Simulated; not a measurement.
# Li2Ta2Ge2O10, r2SCAN: a self-consistent calculation at fixed positions

Program: an electronic-structure code (development build), plane waves with its own PAW datasets. The cell is strained, with displaced atoms. It was generated, and needn't be a real material.

## Input

Lengths are in Å, energies in eV and positions fractional. Keys for the starting density, mixing and convergence are left out.

```yaml
crystal:
  lattice:
    - [3.943398, 4.087403, -0.066294]
    - [3.754309, -3.910925, -0.030091]
    - [3.835454, 0.115091, -6.68684]
  atoms:
    - { symbol: Li, position: [0.293106, 0.716978, 0.212436] }
    - { symbol: Li, position: [0.688872, 0.348191, 0.729865] }
    - { symbol: Ta, position: [0.9977, 0.02434, 0.019695] }
    - { symbol: Ta, position: [0.004044, 0.986993, 0.48407] }
    - { symbol: Ge, position: [0.363168, 0.574476, 0.742357] }
    - { symbol: Ge, position: [0.611045, 0.326068, 0.263227] }
    - { symbol: O, position: [0.026924, 0.915175, 0.256417] }
    - { symbol: O, position: [0.972602, 0.063568, 0.716399] }
    - { symbol: O, position: [0.674589, 0.680199, 0.165954] }
    - { symbol: O, position: [0.306576, 0.295586, 0.355679] }
    - { symbol: O, position: [0.293803, 0.28834, 0.838921] }
    - { symbol: O, position: [0.682869, 0.739525, 0.636587] }
    - { symbol: O, position: [0.220113, 0.787864, 0.929841] }
    - { symbol: O, position: [0.196205, 0.764906, 0.582312] }
    - { symbol: O, position: [0.780584, 0.274771, 0.047774] }
    - { symbol: O, position: [0.742714, 0.246611, 0.447223] }
kpoints:
  mp_grid: { grid: [4, 4, 3], shift: [0.5, 0.5, 0.5] }
magnetization:
  spin_polarized: false
scf:
  occupations: { method: fermi_dirac }
  lower_state_search: "off"
hamiltonian:
  pseudopotentials: { kind: paw }
  xc: r2scan
basis:
  ecutwfc: 500
```

## Result

- Free energy: -34596.1190 eV per cell, -2162.2574 eV per atom (its zero depends on the PAW datasets)
- Energy extrapolated to zero smearing: -34596.1190 eV per cell
- Valence electrons: 120
- k-points at the start of the run: 24
- Spin: not polarised

Electrons near each atom are the smooth valence density's integral over a sphere (radii in Å: Li 1.40, Ta 1.40, Ge 1.40, O 0.95). The spheres may overlap, only waves up to 11 Å⁻¹ are summed, and the values aren't ionic charges.

| Atom | Electrons |
|---|---|
| Li 1 | 3.13 |
| Li 2 | 3.02 |
| Ta 3 | 12.15 |
| Ta 4 | 12.27 |
| Ge 5 | 15.50 |
| Ge 6 | 15.65 |
| O 7 | 6.01 |
| O 8 | 5.73 |
| O 9 | 5.77 |
| O 10 | 5.98 |
| O 11 | 6.25 |
| O 12 | 5.87 |
| O 13 | 5.70 |
| O 14 | 5.84 |
| O 15 | 5.91 |
| O 16 | 5.77 |

Long-wave Fourier components of the smooth valence density, as its integral over the cell times exp(-iG·r), in electrons:

| h k l | d, Å | Re | Im |
|---|---|---|---|
| 0 0 1 | 6.638 | -3.99 | -0.97 |
| 1 0 1 | 5.244 | 20.3 | -0.87 |
| 1 0 0 | 5.194 | 7.66 | -1.57 |
| 0 1 1 | 5.019 | -15.8 | -5.37 |
| 0 1 0 | 5.013 | 6.75 | -4.79 |
| 1 -1 0 | 3.996 | 22.6 | -3.71 |
| 1 1 1 | 3.846 | 0.15 | -7.57 |
| 1 0 2 | 3.513 | 39.9 | 1.34 |
| 1 0 -1 | 3.468 | -16.2 | -2.35 |
| 1 -1 1 | 3.436 | -24.6 | 4.07 |
| 0 1 2 | 3.430 | 42.4 | 0.38 |
| 0 1 -1 | 3.424 | 11.5 | 3.22 |
| 1 -1 -1 | 3.411 | 19.6 | -0.74 |
| 1 1 2 | 3.342 | -10.8 | -11.7 |

This state isn't known to be the ground state.
